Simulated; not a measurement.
# Cl2, r2SCAN: a self-consistent calculation at fixed positions

Program: an electronic-structure code (development build), plane waves with its own PAW datasets. The system is an isolated atom, molecule or cluster in a periodic box.

## Input

Lengths are in Å, energies in eV and positions fractional. Keys for the starting density, mixing and convergence are left out.

```yaml
crystal:
  lattice:
    - [11.042342, 0.0, 0.0]
    - [0.0, 13.047861, 0.0]
    - [0.0, 0.0, 10.507446]
  atoms:
    - { symbol: Cl, position: [0.363736, 0.306639, 0.637286] }
    - { symbol: Cl, position: [0.420111, 0.16404, 0.494146] }
kpoints:
  mp_grid: { grid: [1, 1, 1], shift: [0.0, 0.0, 0.0] }
magnetization:
  spin_polarized: false
scf:
  occupations: { method: fermi_dirac, width: 0.0752 }
  lower_state_search: "off"
hamiltonian:
  pseudopotentials: { kind: paw }
  xc: r2scan
basis:
  ecutwfc: 500
```

## Result

- Free energy: -2165.8785 eV per cell, -1082.9392 eV per atom (its zero depends on the PAW datasets)
- Energy extrapolated to zero smearing: -2165.8780 eV per cell
- Valence electrons: 14
- k-points at the start of the run: 1
- Spin: not polarised

Electrons near each atom are the smooth valence density's integral over a sphere (radii in Å: Cl 1.28). The spheres may overlap, only waves up to 11 Å⁻¹ are summed, and the values aren't ionic charges.

| Atom | Electrons |
|---|---|
| Cl 1 | 5.88 |
| Cl 2 | 5.88 |

Long-wave Fourier components of the smooth valence density, as its integral over the cell times exp(-iG·r), in electrons:

| h k l | d, Å | Re | Im |
|---|---|---|---|
| 0 1 0 | 13.048 | 1.12 | -12.1 |
| 1 0 0 | 11.042 | -10.1 | -8.18 |
| 0 0 1 | 10.507 | -10.9 | 4.77 |
| 1 1 0 | 8.429 | -8.52 | 8.77 |
| 1 -1 0 | 8.429 | 5.75 | -8.64 |
| 0 1 1 | 8.184 | 2.53 | 7.61 |
| 0 1 -1 | 8.184 | -6.09 | 11.0 |
| 1 0 1 | 7.612 | 11.5 | 3.15 |
| 1 0 -1 | 7.612 | 4.67 | 9.00 |
| 1 1 1 | 6.575 | 3.17 | -8.48 |
| 1 1 -1 | 6.575 | 10.9 | -4.42 |
| 1 -1 1 | 6.575 | -2.03 | 11.5 |
| 1 -1 -1 | 6.575 | -4.91 | 3.15 |
| 0 2 0 | 6.524 | -7.44 | -1.39 |

This state isn't known to be the ground state.
